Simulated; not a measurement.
# Ga3I3Ho3, r2SCAN: a self-consistent calculation at fixed positions

Program: an electronic-structure code (development build), plane waves with its own PAW datasets. The cell is a known structure type with other elements put in, at an estimated volume. It was generated, and needn't be a real material.

## Input

Lengths are in Å, energies in eV and positions fractional. Keys for the starting density, mixing and convergence are left out.

```yaml
crystal:
  lattice:
    - [4.06244432, 7.0363586, 0.0]
    - [-4.06244432, 7.0363586, 0.0]
    - [0.0, 0.0, 4.94985717]
  atoms:
    - { symbol: Ga, position: [0.2513, 0.7487, 0.0] }
    - { symbol: Ga, position: [0.7487, 0.0, 0.0] }
    - { symbol: Ga, position: [0.0, 0.2513, 0.0] }
    - { symbol: I, position: [0.5764, 0.4236, 0.5] }
    - { symbol: I, position: [0.4236, 0.0, 0.5] }
    - { symbol: I, position: [0.0, 0.5764, 0.5] }
    - { symbol: Ho, position: [0.0, 0.0, 0.5] }
    - { symbol: Ho, position: [0.3333, 0.3334, 0.0] }
    - { symbol: Ho, position: [0.6667, 0.6666, 0.0] }
kpoints:
  mp_grid: { grid: [3, 3, 4], shift: [0.0, 0.0, 0.0] }
magnetization:
  spin_polarized: false
scf:
  occupations: { method: gaussian, width: 0.2638 }
  lower_state_search: standard
hamiltonian:
  pseudopotentials: { kind: paw }
  xc: r2scan
basis:
  ecutwfc: 500
```

## Result

- Free energy: -67943.2742 eV per cell, -7549.2527 eV per atom (its zero depends on the PAW datasets)
- Energy extrapolated to zero smearing: -67942.5923 eV per cell
- Valence electrons: 153
- k-points at the start of the run: 19 (the crystal's symmetry wasn't imposed)
- Spin: not polarised

Electrons near each atom are the smooth valence density's integral over a sphere (radii in Å: Ga 1.40, I 1.40, Ho 1.40). The spheres may overlap, only waves up to 11 Å⁻¹ are summed, and the values aren't ionic charges.

| Atom | Electrons |
|---|---|
| Ga 1 | 11.81 |
| Ga 2 | 11.81 |
| Ga 3 | 11.81 |
| I 4 | 15.08 |
| I 5 | 15.08 |
| I 6 | 15.08 |
| Ho 7 | 18.86 |
| Ho 8 | 18.86 |
| Ho 9 | 18.86 |

Long-wave Fourier components of the smooth valence density, as its integral over the cell times exp(-iG·r), in electrons:

| h k l | d, Å | Re | Im |
|---|---|---|---|
| 0 1 0 | 7.036 | 0.07 | 0.00 |
| 1 0 0 | 7.036 | 0.09 | 0.00 |
| 1 1 0 | 7.036 | 0.09 | 0.00 |
| 0 0 1 | 4.950 | 9.81 | -0.01 |
| 1 -1 0 | 4.062 | 22.3 | -0.78 |
| 1 2 0 | 4.062 | 22.3 | -0.78 |
| 2 1 0 | 4.062 | 22.3 | 0.78 |
| 0 1 1 | 4.048 | -11.9 | 0.02 |
| 0 1 -1 | 4.048 | -11.9 | -0.02 |
| 1 0 1 | 4.048 | -11.9 | 0.02 |
| 1 0 -1 | 4.048 | -11.9 | -0.02 |
| 1 1 1 | 4.048 | -11.9 | 0.02 |
| 1 1 -1 | 4.048 | -11.9 | -0.02 |
| 0 2 0 | 3.518 | 14.9 | 0.00 |

This state isn't known to be the ground state.
